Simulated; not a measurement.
# Pt4Na, r2SCAN: a self-consistent calculation at fixed positions

Program: an electronic-structure code (development build), plane waves with its own PAW datasets. The cell is a known structure type with other elements put in, at an estimated volume. It was generated, and needn't be a real material.

## Input

Lengths are in Å, energies in eV and positions fractional. Keys for the starting density, mixing and convergence are left out.

```yaml
crystal:
  lattice:
    - [0.0, 4.130389, 0.0]
    - [4.130389, 0.0, 0.0]
    - [2.065195, 2.065195, -5.472301]
  atoms:
    - { symbol: Pt, position: [0.381, 0.381, 0.238] }
    - { symbol: Pt, position: [0.619, 0.619, 0.762] }
    - { symbol: Na, position: [0.0, 0.0, 0.0] }
    - { symbol: Pt, position: [0.75, 0.25, 0.5] }
    - { symbol: Pt, position: [0.25, 0.75, 0.5] }
kpoints:
  mp_grid: { grid: [5, 5, 4], shift: [0.0, 0.0, 0.5] }
magnetization:
  spin_polarized: false
scf:
  occupations: { method: fermi_dirac }
  lower_state_search: "off"
hamiltonian:
  pseudopotentials: { kind: paw }
  xc: r2scan
basis:
  ecutwfc: 500
```

## Result

- Free energy: -51634.4987 eV per cell, -10326.8997 eV per atom (its zero depends on the PAW datasets)
- Energy extrapolated to zero smearing: -51634.3962 eV per cell
- Valence electrons: 81
- k-points at the start of the run: 30
- Spin: not polarised

Electrons near each atom are the smooth valence density's integral over a sphere (radii in Å: Pt 1.40, Na 1.40). The spheres may overlap, only waves up to 11 Å⁻¹ are summed, and the values aren't ionic charges.

| Atom | Electrons |
|---|---|
| Pt 1 | 17.21 |
| Pt 2 | 17.21 |
| Na 3 | 8.28 |
| Pt 4 | 17.19 |
| Pt 5 | 17.19 |

Long-wave Fourier components of the smooth valence density, as its integral over the cell times exp(-iG·r), in electrons:

| h k l | d, Å | Re | Im |
|---|---|---|---|
| 0 0 1 | 5.472 | -20.3 | 0.00 |
| 0 1 1 | 3.864 | -11.9 | 0.00 |
| 1 0 1 | 3.864 | -11.9 | 0.00 |
| 0 1 0 | 3.864 | -11.9 | 0.00 |
| 1 0 0 | 3.864 | -11.9 | 0.00 |
| 1 1 1 | 2.921 | 6.50 | 0.00 |
| 1 -1 0 | 2.921 | 6.50 | 0.00 |
| 0 0 2 | 2.736 | 6.54 | 0.00 |
| 0 1 2 | 2.734 | 18.7 | 0.00 |
| 1 0 2 | 2.734 | 18.7 | 0.00 |
| 0 1 -1 | 2.734 | 18.7 | 0.00 |
| 1 0 -1 | 2.734 | 18.7 | 0.00 |
| 1 1 0 | 2.577 | 26.1 | 0.00 |
| 1 1 2 | 2.577 | 26.1 | 0.00 |

This state isn't known to be the ground state.
